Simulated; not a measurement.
# Rh4Bi4Eu4, r2SCAN +U: a self-consistent calculation at fixed positions

Program: an electronic-structure code (development build), plane waves with its own PAW datasets. The cell is a known structure type with other elements put in, then strained and with its atoms displaced. It was generated, and needn't be a real material.

## Input

Lengths are in Å, energies in eV and positions fractional. Keys for the starting density, mixing and convergence are left out.

```yaml
crystal:
  lattice:
    - [7.817608, 0.027991, -0.072118]
    - [0.016718, 4.670011, 0.038193]
    - [-0.082297, 0.072973, 8.856366]
  atoms:
    - { symbol: Rh, position: [0.142311, 0.260329, 0.036581] }
    - { symbol: Rh, position: [0.377359, 0.725924, 0.528925] }
    - { symbol: Rh, position: [0.645775, 0.273538, 0.419177] }
    - { symbol: Rh, position: [0.840874, 0.749652, 0.959566] }
    - { symbol: Bi, position: [0.286585, 0.29448, 0.371736] }
    - { symbol: Bi, position: [0.24321, 0.746383, 0.879508] }
    - { symbol: Bi, position: [0.758132, 0.223075, 0.12818] }
    - { symbol: Bi, position: [0.711964, 0.785751, 0.628204] }
    - { symbol: Eu, position: [0.012666, 0.256955, 0.678295] }
    - { symbol: Eu, position: [0.460556, 0.747645, 0.176377] }
    - { symbol: Eu, position: [0.509403, 0.243247, 0.836661] }
    - { symbol: Eu, position: [0.964117, 0.747608, 0.305393] }
kpoints:
  mp_grid: { grid: [3, 4, 2], shift: [0.0, 0.0, 0.5] }
magnetization:
  spin_polarized: false
scf:
  occupations: { method: fermi_dirac }
hamiltonian:
  pseudopotentials: { kind: paw }
  xc: r2scan
  hubbard:
    projectors: all-electron-ortho-atomic
    sites: [{ species: Eu, l: f, u_eff: 5.87 }]
basis:
  ecutwfc: 500
```

## Result

- Free energy: -110398.4057 eV per cell, -9199.8671 eV per atom (its zero depends on the PAW datasets)
- Energy extrapolated to zero smearing: -110398.2316 eV per cell
- Valence electrons: 196
- k-points at the start of the run: 12
- Spin: not polarised

Electrons near each atom are the smooth valence density's integral over a sphere (radii in Å: Rh 1.40, Bi 1.40, Eu 1.40). The spheres may overlap, only waves up to 11 Å⁻¹ are summed, and the values aren't ionic charges.

| Atom | Electrons |
|---|---|
| Rh 1 | 16.01 |
| Rh 2 | 16.11 |
| Rh 3 | 16.05 |
| Rh 4 | 16.00 |
| Bi 5 | 13.01 |
| Bi 6 | 12.99 |
| Bi 7 | 13.02 |
| Bi 8 | 12.94 |
| Eu 9 | 14.45 |
| Eu 10 | 14.56 |
| Eu 11 | 14.53 |
| Eu 12 | 14.49 |

Eigenvalues of the Hubbard occupation matrices (for one spin):

- Eu 9 4f: 0.01 0.01 0.02 0.02 1.00 1.00 1.00
- Eu 10 4f: 0.01 0.01 0.01 0.02 1.00 1.00 1.00
- Eu 11 4f: 0.01 0.01 0.01 0.01 1.00 1.00 1.00
- Eu 12 4f: 0.01 0.01 0.01 0.02 1.00 1.00 1.00

Long-wave Fourier components of the smooth valence density, as its integral over the cell times exp(-iG·r), in electrons:

| h k l | d, Å | Re | Im |
|---|---|---|---|
| 0 0 1 | 8.854 | 4.80 | -6.27 |
| 1 0 0 | 7.816 | -7.51 | 1.85 |
| 1 0 -1 | 5.915 | 14.2 | -3.59 |
| 1 0 1 | 5.806 | 18.3 | 0.74 |
| 0 1 0 | 4.669 | -4.49 | 0.44 |
| 0 0 2 | 4.427 | 13.1 | 6.74 |
| 0 1 1 | 4.159 | 3.27 | 2.56 |
| 0 1 -1 | 4.102 | 6.16 | -4.27 |
| 1 1 0 | 4.022 | 0.35 | 4.83 |
| 1 -1 0 | 3.996 | 2.10 | 10.2 |
| 2 0 0 | 3.908 | -5.69 | 6.98 |
| 1 0 -2 | 3.883 | -15.6 | 3.15 |
| 1 0 2 | 3.822 | 9.43 | -10.1 |
| 1 -1 -1 | 3.675 | 9.84 | -6.88 |

This state isn't known to be the ground state.
